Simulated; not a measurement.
# Zn2GaCuSe4, PBE: a self-consistent calculation at fixed positions

Program: an electronic-structure code (development build), plane waves with its own PAW datasets. The cell is a known structure type with other elements put in, at an estimated volume. It was generated, and needn't be a real material.

## Input

Lengths are in Å, energies in eV and positions fractional. Keys for the starting density, mixing and convergence are left out.

```yaml
crystal:
  lattice:
    - [0.0, 5.558302, 0.0]
    - [5.558302, 0.0, 0.0]
    - [2.779151, 2.779151, -5.486836]
  atoms:
    - { symbol: Zn, position: [0.75, 0.25, 0.5] }
    - { symbol: Zn, position: [0.25, 0.75, 0.5] }
    - { symbol: Ga, position: [0.0, 0.0, 0.0] }
    - { symbol: Cu, position: [0.5, 0.5, 0.0] }
    - { symbol: Se, position: [0.62745, 0.62745, 0.25288] }
    - { symbol: Se, position: [0.37255, 0.88033, 0.74712] }
    - { symbol: Se, position: [0.11967, 0.11967, 0.25288] }
    - { symbol: Se, position: [0.88033, 0.37255, 0.74712] }
kpoints:
  mp_grid: { grid: [4, 4, 4], shift: [0.0, 0.0, 0.0] }
magnetization:
  spin_polarized: false
scf:
  occupations: { method: fermi_dirac }
  lower_state_search: "off"
hamiltonian:
  pseudopotentials: { kind: paw }
  xc: pbe
basis:
  ecutwfc: 420
```

## Result

- Free energy: -38926.9395 eV per cell, -4865.8674 eV per atom (its zero depends on the PAW datasets)
- Energy extrapolated to zero smearing: -38926.9390 eV per cell
- Valence electrons: 120
- k-points at the start of the run: 13
- Spin: not polarised

Electrons near each atom are the smooth valence density's integral over a sphere (radii in Å: Zn 1.40, Ga 1.40, Cu 1.40, Se 1.40). The spheres may overlap, only waves up to 11 Å⁻¹ are summed, and the values aren't ionic charges.

| Atom | Electrons |
|---|---|
| Zn 1 | 11.49 |
| Zn 2 | 11.49 |
| Ga 3 | 12.25 |
| Cu 4 | 18.59 |
| Se 5 | 15.21 |
| Se 6 | 15.21 |
| Se 7 | 15.21 |
| Se 8 | 15.21 |

Long-wave Fourier components of the smooth valence density, as its integral over the cell times exp(-iG·r), in electrons:

| h k l | d, Å | Re | Im |
|---|---|---|---|
| 0 0 1 | 5.487 | 6.63 | 0.00 |
| 0 1 0 | 4.958 | -5.10 | 0.00 |
| 0 1 1 | 4.958 | -5.10 | 0.00 |
| 1 0 0 | 4.958 | -5.10 | 0.00 |
| 1 0 1 | 4.958 | -5.10 | 0.00 |
| 1 1 1 | 3.930 | 7.32 | 0.00 |
| 1 -1 0 | 3.930 | 7.32 | 0.00 |
| 1 1 0 | 3.195 | 41.7 | -45.3 |
| 1 1 2 | 3.195 | 41.7 | 45.3 |
| 1 -1 1 | 3.195 | 41.7 | -45.3 |
| 1 -1 -1 | 3.195 | 41.7 | 45.3 |
| 0 1 2 | 3.056 | -6.43 | 0.00 |
| 0 1 -1 | 3.056 | -6.43 | 0.00 |
| 1 0 2 | 3.056 | -6.43 | 0.00 |

This state isn't known to be the ground state.
